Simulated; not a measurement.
# Br8Sc4, PBE: a self-consistent calculation at fixed positions

Program: an electronic-structure code (development build), plane waves with its own PAW datasets. The cell is a known structure type with other elements put in, at an estimated volume. It was generated, and needn't be a real material.

## Input

Lengths are in Å, energies in eV and positions fractional. Keys for the starting density, mixing and convergence are left out.

```yaml
crystal:
  lattice:
    - [3.489641, 0.0, 0.0]
    - [0.0, 6.366577, 0.0]
    - [0.0, 0.0, 13.873937]
  atoms:
    - { symbol: Br, position: [0.0, 0.2226, 0.8567] }
    - { symbol: Br, position: [0.5, 0.7774, 0.3567] }
    - { symbol: Sc, position: [0.0, 0.4922, 0.0066] }
    - { symbol: Sc, position: [0.5, 0.5078, 0.5066] }
    - { symbol: Br, position: [0.0, 0.8824, 0.1135] }
    - { symbol: Br, position: [0.5, 0.1176, 0.6135] }
    - { symbol: Br, position: [0.0, 0.6161, 0.651] }
    - { symbol: Br, position: [0.5, 0.3839, 0.151] }
    - { symbol: Br, position: [0.0, 0.2745, 0.3945] }
    - { symbol: Br, position: [0.5, 0.7255, 0.8945] }
    - { symbol: Sc, position: [0.0, 0.8849, 0.5] }
    - { symbol: Sc, position: [0.5, 0.1151, 0.0] }
kpoints:
  mp_grid: { grid: [5, 3, 2], shift: [0.0, 0.0, 0.5] }
magnetization:
  spin_polarized: false
scf:
  occupations: { method: fermi_dirac }
  lower_state_search: "off"
hamiltonian:
  pseudopotentials: { kind: paw }
  xc: pbe
basis:
  ecutwfc: 420
```

## Result

- Free energy: -30825.9100 eV per cell, -2568.8258 eV per atom (its zero depends on the PAW datasets)
- Energy extrapolated to zero smearing: -30825.7014 eV per cell
- Valence electrons: 100
- k-points at the start of the run: 6
- Spin: not polarised

Electrons near each atom are the smooth valence density's integral over a sphere (radii in Å: Br 1.40, Sc 1.40). The spheres may overlap, only waves up to 11 Å⁻¹ are summed, and the values aren't ionic charges.

| Atom | Electrons |
|---|---|
| Br 1 | 6.13 |
| Br 2 | 6.13 |
| Sc 3 | 9.61 |
| Sc 4 | 9.61 |
| Br 5 | 6.13 |
| Br 6 | 6.13 |
| Br 7 | 6.13 |
| Br 8 | 6.13 |
| Br 9 | 6.13 |
| Br 10 | 6.13 |
| Sc 11 | 9.61 |
| Sc 12 | 9.61 |

Long-wave Fourier components of the smooth valence density, as its integral over the cell times exp(-iG·r), in electrons:

| h k l | d, Å | Re | Im |
|---|---|---|---|
| 0 0 2 | 6.937 | 36.5 | -1.52 |
| 0 1 0 | 6.367 | -4.52 | 0.00 |
| 0 1 1 | 5.786 | 0.61 | -9.79 |
| 0 1 -1 | 5.786 | -0.61 | -9.79 |
| 0 1 2 | 4.691 | -1.56 | 1.20 |
| 0 1 -2 | 4.691 | -1.56 | -1.20 |
| 0 1 3 | 3.742 | -0.96 | -4.63 |
| 0 1 -3 | 3.742 | 0.96 | -4.63 |
| 0 0 4 | 3.469 | 2.60 | 0.20 |
| 1 0 1 | 3.384 | 0.03 | 1.61 |
| 1 0 -1 | 3.384 | 0.03 | -1.61 |
| 0 2 0 | 3.183 | 3.98 | 0.00 |
| 0 2 1 | 3.103 | 11.6 | -6.10 |
| 0 2 -1 | 3.103 | -11.6 | -6.10 |

This state isn't known to be the ground state.
